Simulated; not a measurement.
# Li2AgIn, a composed functional: a self-consistent calculation at fixed positions

Program: an electronic-structure code (development build), plane waves with its own PAW datasets. The cell matches entry 1509395 of the Crystallography Open Database, at 0.986 times its volume per atom.

## Input

Lengths are in Å, energies in eV and positions fractional. Keys for the starting density, mixing and convergence are left out.

```yaml
crystal:
  lattice:
    - [0.0, 3.270441, 3.270441]
    - [3.270441, 0.0, 3.270441]
    - [3.270441, 3.270441, 0.0]
  atoms:
    - { symbol: Li, position: [0.25, 0.25, 0.25] }
    - { symbol: Ag, position: [0.75, 0.75, 0.75] }
    - { symbol: In, position: [0.0, 0.0, 0.0] }
    - { symbol: Li, position: [0.5, 0.5, 0.5] }
kpoints:
  mp_grid: { grid: [5, 5, 5], shift: [0.0, 0.0, 0.0] }
magnetization:
  spin_polarized: false
scf:
  occupations: { method: fermi_dirac }
  lower_state_search: "off"
hamiltonian:
  pseudopotentials: { kind: paw }
  xc:
    exchange: { pbe: { weight: 1.0, kappa: 0.651, mu: 0.1384 } }
    correlation: pbe
basis:
  ecutwfc: 420
```

## Result

- Free energy: -13458.6456 eV per cell, -3364.6614 eV per atom (its zero depends on the PAW datasets)
- Energy extrapolated to zero smearing: -13458.6167 eV per cell
- Valence electrons: 38
- k-points at the start of the run: 10
- Spin: not polarised

Electrons near each atom are the smooth valence density's integral over a sphere (radii in Å: Li 1.40, Ag 1.40, In 1.40). The spheres may overlap, only waves up to 11 Å⁻¹ are summed, and the values aren't ionic charges.

| Atom | Electrons |
|---|---|
| Li 1 | 2.72 |
| Ag 2 | 18.09 |
| In 3 | 11.51 |
| Li 4 | 2.69 |

Long-wave Fourier components of the smooth valence density, as its integral over the cell times exp(-iG·r), in electrons:

| h k l | d, Å | Re | Im |
|---|---|---|---|
| 0 0 1 | 3.776 | 6.89 | 12.4 |
| 0 1 0 | 3.776 | 6.89 | 12.4 |
| 1 0 0 | 3.776 | 6.89 | 12.4 |
| 1 1 1 | 3.776 | 6.89 | -12.4 |
| 0 1 1 | 3.270 | -5.26 | 0.00 |
| 1 0 1 | 3.270 | -5.26 | 0.00 |
| 1 1 0 | 3.270 | -5.26 | 0.00 |
| 1 2 1 | 2.313 | 18.8 | 0.00 |
| 2 1 1 | 2.313 | 18.8 | 0.00 |
| 0 1 -1 | 2.313 | 18.8 | 0.00 |
| 1 0 -1 | 2.313 | 18.8 | 0.00 |
| 1 1 2 | 2.313 | 18.8 | 0.00 |
| 1 -1 0 | 2.313 | 18.8 | 0.00 |
| 1 2 0 | 1.972 | 3.14 | -6.67 |

This state isn't known to be the ground state.
